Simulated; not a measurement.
# Cr2O2Cl2, PBE +U: a self-consistent calculation at fixed positions

Program: an electronic-structure code (development build), plane waves with its own PAW datasets. The cell is a known structure type with other elements put in, then strained and with its atoms displaced. It was generated, and needn't be a real material.

## Input

Lengths are in Å, energies in eV and positions fractional. Keys for the starting density, mixing and convergence are left out.

```yaml
crystal:
  lattice:
    - [3.718216, -0.083212, 0.009489]
    - [-0.06962, 2.956593, 0.037232]
    - [0.020536, 0.096306, 7.905232]
  atoms:
    - { symbol: Cr, position: [0.283155, 0.271419, 0.103923], spin: 3.0 }
    - { symbol: Cr, position: [0.767452, 0.716964, 0.904825], spin: 3.0 }
    - { symbol: O, position: [0.22185, 0.822354, 0.981804] }
    - { symbol: O, position: [0.7367, 0.25409, 0.058734] }
    - { symbol: Cl, position: [0.256145, 0.755347, 0.337445] }
    - { symbol: Cl, position: [0.767766, 0.304939, 0.680901] }
kpoints:
  mp_grid: { grid: [5, 6, 3], shift: [0.5, 0.0, 0.0] }
magnetization:
  spin_polarized: true
scf:
  occupations: { method: fermi_dirac }
hamiltonian:
  pseudopotentials: { kind: paw }
  xc: pbe
  hubbard:
    projectors: all-electron-ortho-atomic
    sites: [{ species: Cr, l: d, u_eff: 6.89 }]
basis:
  ecutwfc: 420
```

## Result

- Free energy: -10042.7234 eV per cell, -1673.7872 eV per atom (its zero depends on the PAW datasets)
- Energy extrapolated to zero smearing: -10042.7233 eV per cell
- Valence electrons: 54
- k-points at the start of the run: 46
- Spin: collinear
- Total spin moment of the cell: about 6.0 μB

Electrons near each atom are the smooth valence density's integral over a sphere (radii in Å: Cr 1.40, O 0.95, Cl 1.28). The spheres may overlap, only waves up to 11 Å⁻¹ are summed, and the values aren't ionic charges. The spin moments are the program's own, from other spheres that don't overlap.

| Atom | Electrons | Spin moment, μB |
|---|---|---|
| Cr 1 | 15.29 | 2.12 |
| Cr 2 | 14.46 | 2.38 |
| O 3 | 6.06 | -0.03 |
| O 4 | 5.98 | -0.05 |
| Cl 5 | 6.31 | -0.04 |
| Cl 6 | 6.34 | -0.04 |

Long-wave Fourier components of the smooth valence density, as its integral over the cell times exp(-iG·r), in electrons:

| h k l | d, Å | Re | Im |
|---|---|---|---|
| 0 0 1 | 7.903 | 26.0 | -1.71 |
| 0 0 2 | 3.952 | 10.2 | -2.00 |
| 1 0 0 | 3.715 | -0.22 | 0.18 |
| 1 0 1 | 3.370 | -16.7 | 3.30 |
| 1 0 -1 | 3.354 | 15.9 | -2.00 |
| 0 1 0 | 2.954 | -2.33 | -0.37 |
| 0 1 1 | 2.790 | -7.02 | -1.51 |
| 0 1 -1 | 2.744 | 6.45 | 0.68 |
| 1 0 2 | 2.715 | -7.49 | 2.10 |
| 1 0 -2 | 2.699 | 7.78 | -3.24 |
| 0 0 3 | 2.634 | 6.35 | -2.89 |
| 0 1 2 | 2.395 | -20.6 | 2.33 |
| 1 -1 0 | 2.366 | 3.92 | -6.24 |
| 0 1 -2 | 2.338 | 22.3 | 0.99 |

This state isn't known to be the ground state.
